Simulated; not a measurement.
# Si2AlNiLa, revPBE: a self-consistent calculation at fixed positions

Program: an electronic-structure code (development build), plane waves with its own PAW datasets. The cell is a crystal's, with a point defect. It was generated, and needn't be a real material.

## Input

Lengths are in Å, energies in eV and positions fractional. Keys for the starting density, mixing and convergence are left out.

```yaml
crystal:
  lattice:
    - [0.003257, 4.218654, 0.015269]
    - [4.231796, 0.003257, -0.032014]
    - [2.155987, 2.092613, -5.127956]
  atoms:
    - { symbol: Si, position: [0.418207, 0.426689, 0.180057] }
    - { symbol: Si, position: [0.600615, 0.611126, 0.742669] }
    - { symbol: Al, position: [0.716141, 0.132711, 0.507422] }
    - { symbol: Ni, position: [0.211277, 0.673107, 0.553207] }
    - { symbol: La, position: [0.049592, 0.962137, 0.032009] }
kpoints:
  mp_grid: { grid: [5, 5, 4], shift: [0.5, 0.0, 0.0] }
magnetization:
  spin_polarized: false
scf:
  occupations: { method: fermi_dirac, width: 0.0298 }
  lower_state_search: "off"
hamiltonian:
  pseudopotentials: { kind: paw }
  xc: revpbe
basis:
  ecutwfc: 420
```

## Result

- Free energy: -13917.0347 eV per cell, -2783.4069 eV per atom (its zero depends on the PAW datasets)
- Energy extrapolated to zero smearing: -13917.0315 eV per cell
- Valence electrons: 40
- k-points at the start of the run: 51
- Spin: not polarised

Electrons near each atom are the smooth valence density's integral over a sphere (radii in Å: Si 1.40, Al 1.40, Ni 1.38, La 1.40). The spheres may overlap, only waves up to 11 Å⁻¹ are summed, and the values aren't ionic charges.

| Atom | Electrons |
|---|---|
| Si 1 | 3.49 |
| Si 2 | 3.89 |
| Al 3 | 2.36 |
| Ni 4 | 17.69 |
| La 5 | 8.34 |

Long-wave Fourier components of the smooth valence density, as its integral over the cell times exp(-iG·r), in electrons:

| h k l | d, Å | Re | Im |
|---|---|---|---|
| 0 0 1 | 5.119 | -8.70 | 4.17 |
| 0 1 1 | 3.932 | 4.64 | -14.3 |
| 1 0 0 | 3.910 | 5.71 | -15.3 |
| 1 0 1 | 3.890 | 4.00 | 10.6 |
| 0 1 0 | 3.890 | -3.79 | 14.4 |
| 1 1 1 | 2.990 | -6.94 | -6.62 |
| 1 -1 0 | 2.985 | -8.15 | 1.64 |
| 0 1 2 | 2.676 | 6.52 | 12.2 |
| 1 0 -1 | 2.663 | -3.27 | 9.97 |
| 1 0 2 | 2.644 | -2.20 | -13.1 |
| 0 1 -1 | 2.637 | 12.4 | -7.46 |
| 1 -1 -1 | 2.596 | 15.8 | 0.00 |
| 1 1 2 | 2.588 | 15.3 | -0.44 |
| 1 1 0 | 2.576 | 12.8 | 8.17 |

This state isn't known to be the ground state.
